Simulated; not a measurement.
# Br4S4, BLYP: a self-consistent calculation at fixed positions

Program: an electronic-structure code (development build), plane waves with its own PAW datasets. The cell is a known structure type with other elements put in, at an estimated volume. It was generated, and needn't be a real material.

## Input

Lengths are in Å, energies in eV and positions fractional. Keys for the starting density, mixing and convergence are left out.

```yaml
crystal:
  lattice:
    - [-3.893863, 3.893863, 3.384554]
    - [3.893863, -3.893863, 3.384554]
    - [3.893863, 3.893863, -3.384554]
  atoms:
    - { symbol: Br, position: [0.25, 0.25, 0.0] }
    - { symbol: Br, position: [0.75, 0.75, 0.0] }
    - { symbol: Br, position: [0.75, 0.25, 0.5] }
    - { symbol: Br, position: [0.25, 0.75, 0.5] }
    - { symbol: S, position: [0.6784, 0.1784, 0.8568] }
    - { symbol: S, position: [0.1784, 0.3216, 0.5] }
    - { symbol: S, position: [0.3216, 0.8216, 0.1432] }
    - { symbol: S, position: [0.8216, 0.6784, 0.5] }
kpoints:
  mp_grid: { grid: [4, 4, 3], shift: [0.5, 0.5, 0.5] }
magnetization:
  spin_polarized: false
scf:
  occupations: { method: fermi_dirac }
  lower_state_search: "off"
hamiltonian:
  pseudopotentials: { kind: paw }
  xc: blyp
basis:
  ecutwfc: 420
```

## Result

- Free energy: -14796.8263 eV per cell, -1849.6033 eV per atom (its zero depends on the PAW datasets)
- Energy extrapolated to zero smearing: -14796.6511 eV per cell
- Valence electrons: 52
- k-points at the start of the run: 16
- Spin: not polarised

Electrons near each atom are the smooth valence density's integral over a sphere (radii in Å: Br 1.40, S 1.32). The spheres may overlap, only waves up to 11 Å⁻¹ are summed, and the values aren't ionic charges.

| Atom | Electrons |
|---|---|
| Br 1 | 5.83 |
| Br 2 | 5.83 |
| Br 3 | 5.89 |
| Br 4 | 5.89 |
| S 5 | 4.90 |
| S 6 | 4.90 |
| S 7 | 4.90 |
| S 8 | 4.90 |

Long-wave Fourier components of the smooth valence density, as its integral over the cell times exp(-iG·r), in electrons:

| h k l | d, Å | Re | Im |
|---|---|---|---|
| 1 -1 0 | 5.507 | -3.03 | 0.00 |
| 0 0 1 | 5.507 | -3.03 | 0.00 |
| 1 -1 -1 | 3.894 | 7.28 | 0.00 |
| 1 -1 1 | 3.894 | 7.28 | 0.00 |
| 1 1 -1 | 3.385 | -1.31 | 0.00 |
| 0 1 1 | 3.097 | 7.57 | 0.00 |
| 1 -2 0 | 3.097 | -7.57 | 0.00 |
| 1 -2 1 | 3.097 | 7.57 | 0.00 |
| 2 -1 0 | 3.097 | 7.57 | 0.00 |
| 2 -1 -1 | 3.097 | -7.57 | 0.00 |
| 0 1 -2 | 3.097 | -7.57 | 0.00 |
| 1 0 1 | 3.097 | -7.57 | 0.00 |
| 1 0 -2 | 3.097 | 7.57 | 0.00 |
| 0 2 -1 | 2.884 | -1.88 | 0.00 |

This state isn't known to be the ground state.
